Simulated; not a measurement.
# Nd3GaN, HSE06: a self-consistent calculation at fixed positions

Program: an electronic-structure code (development build), plane waves with its own PAW datasets. The cell matches entry 1523788 of the Crystallography Open Database, at 0.981 times its volume per atom.

## Input

Lengths are in Å, energies in eV and positions fractional. Keys for the starting density, mixing and convergence are left out.

```yaml
crystal:
  lattice:
    - [5.030939, 0.0, 0.0]
    - [0.0, 5.030939, 0.0]
    - [0.0, 0.0, 5.030939]
  atoms:
    - { symbol: Nd, position: [0.0, 0.5, 0.5], spin: 3.0 }
    - { symbol: Nd, position: [0.5, 0.0, 0.5], spin: -3.0 }
    - { symbol: Nd, position: [0.5, 0.5, 0.0], spin: 3.0 }
    - { symbol: Ga, position: [0.5, 0.5, 0.5], spin: 0.0 }
    - { symbol: "N", position: [0.0, 0.0, 0.0], spin: 0.0 }
kpoints:
  mp_grid: { grid: [2, 2, 2], shift: [0, 0, 0] }
magnetization:
  spin_polarized: true
scf:
  occupations: { method: cold, width: 0.1658 }
hamiltonian:
  pseudopotentials: { kind: paw }
  xc: hse06
basis:
  ecutwfc: 420
```

## Result

The hybrid ran on the mesh above. Its free energy and density were then corrected to a 4×4×4 mesh, by adding the change that a PBE run showed between the two meshes.

- Free energy: -26162.0918 eV per cell, -5232.4184 eV per atom (its zero depends on the PAW datasets)
- Valence electrons: 60
- Spin: collinear
- Total spin moment of the cell: about 3.5 μB

Electrons near each atom are the smooth valence density's integral over a sphere (radii in Å: Nd 1.40, Ga 1.40, N 1.02). The spheres may overlap, only waves up to 11 Å⁻¹ are summed, and the values aren't ionic charges. The spin moments are the program's own, from other spheres that don't overlap.

| Atom | Electrons | Spin moment, μB |
|---|---|---|
| Nd 1 | 11.70 | 3.03 |
| Nd 2 | 11.72 | -2.94 |
| Nd 3 | 11.70 | 3.03 |
| Ga 4 | 13.30 | 0.06 |
| N 5 | 4.26 | -0.15 |

Long-wave Fourier components of the smooth valence density, as its integral over the cell times exp(-iG·r), in electrons:

| h k l | d, Å | Re | Im |
|---|---|---|---|
| 0 0 1 | 5.031 | -17.2 | 0.00 |
| 0 1 0 | 5.031 | -17.2 | 0.00 |
| 1 0 0 | 5.031 | -17.2 | 0.00 |
| 0 1 1 | 3.557 | 6.28 | 0.00 |
| 0 1 -1 | 3.557 | 6.26 | 0.00 |
| 1 0 1 | 3.557 | 6.35 | 0.00 |
| 1 0 -1 | 3.557 | 6.33 | 0.00 |
| 1 1 0 | 3.557 | 6.28 | 0.00 |
| 1 -1 0 | 3.557 | 6.26 | 0.00 |
| 1 1 1 | 2.905 | 13.1 | 0.00 |
| 1 1 -1 | 2.905 | 13.1 | 0.00 |
| 1 -1 1 | 2.905 | 13.1 | 0.00 |
| 1 -1 -1 | 2.905 | 13.1 | 0.00 |
| 0 0 2 | 2.515 | 25.8 | 0.00 |

This state isn't known to be the ground state. A hybrid can settle in a wrong state on a partly filled d or f shell, so these values are doubtful.
